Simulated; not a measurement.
# NSbCa3, r2SCAN: a self-consistent calculation at fixed positions

Program: an electronic-structure code (development build), plane waves with its own PAW datasets. The cell is a known structure type with other elements put in, then strained and with its atoms displaced. It was generated, and needn't be a real material.

## Input

Lengths are in Å, energies in eV and positions fractional. Keys for the starting density, mixing and convergence are left out.

```yaml
crystal:
  lattice:
    - [4.927494, 0.017466, -0.028978]
    - [0.017466, 4.994252, -0.014228]
    - [-0.028978, -0.014228, 4.973834]
  atoms:
    - { symbol: "N", position: [0.492972, 0.507964, 0.534178] }
    - { symbol: Sb, position: [0.025795, 0.030674, 0.02318] }
    - { symbol: Ca, position: [0.003501, 0.477155, 0.51213] }
    - { symbol: Ca, position: [0.526402, 0.986035, 0.509629] }
    - { symbol: Ca, position: [0.514849, 0.537398, 0.986021] }
kpoints:
  mp_grid: { grid: [4, 4, 4], shift: [0.5, 0.0, 0.5] }
magnetization:
  spin_polarized: false
scf:
  occupations: { method: methfessel_paxton, width: 0.0851 }
  lower_state_search: "off"
hamiltonian:
  pseudopotentials: { kind: paw }
  xc: r2scan
basis:
  ecutwfc: 500
```

## Result

- Free energy: -12355.0889 eV per cell, -2471.0178 eV per atom (its zero depends on the PAW datasets)
- Energy extrapolated to zero smearing: -12355.0889 eV per cell
- Valence electrons: 50
- k-points at the start of the run: 32
- Spin: not polarised

Electrons near each atom are the smooth valence density's integral over a sphere (radii in Å: N 1.02, Sb 1.40, Ca 1.40). The spheres may overlap, only waves up to 11 Å⁻¹ are summed, and the values aren't ionic charges.

| Atom | Electrons |
|---|---|
| N 1 | 4.76 |
| Sb 2 | 13.18 |
| Ca 3 | 8.47 |
| Ca 4 | 8.46 |
| Ca 5 | 8.52 |

Long-wave Fourier components of the smooth valence density, as the integral over the cell of the density times exp(-iG·r), in electrons:

| h k l | d, Å | Re | Im |
|---|---|---|---|
| 0 1 0 | 4.994 | -0.10 | -0.76 |
| 0 0 1 | 4.973 | -0.14 | 0.95 |
| 1 0 0 | 4.927 | -0.17 | -0.38 |
| 0 1 -1 | 3.534 | 8.11 | 2.66 |
| 1 0 -1 | 3.521 | 7.84 | 1.02 |
| 1 1 0 | 3.520 | 7.03 | -5.86 |
| 0 1 1 | 3.514 | 7.23 | -3.25 |
| 1 -1 0 | 3.495 | 8.07 | 4.20 |
| 1 0 1 | 3.480 | 7.16 | -4.49 |
| 1 1 -1 | 2.890 | 20.8 | -3.72 |
| 1 -1 -1 | 2.865 | 21.2 | -0.78 |
| 1 1 1 | 2.857 | 20.1 | -5.10 |
| 1 -1 1 | 2.854 | 20.6 | -2.29 |
| 0 2 0 | 2.497 | 23.2 | -3.09 |

This state isn't known to be the ground state.
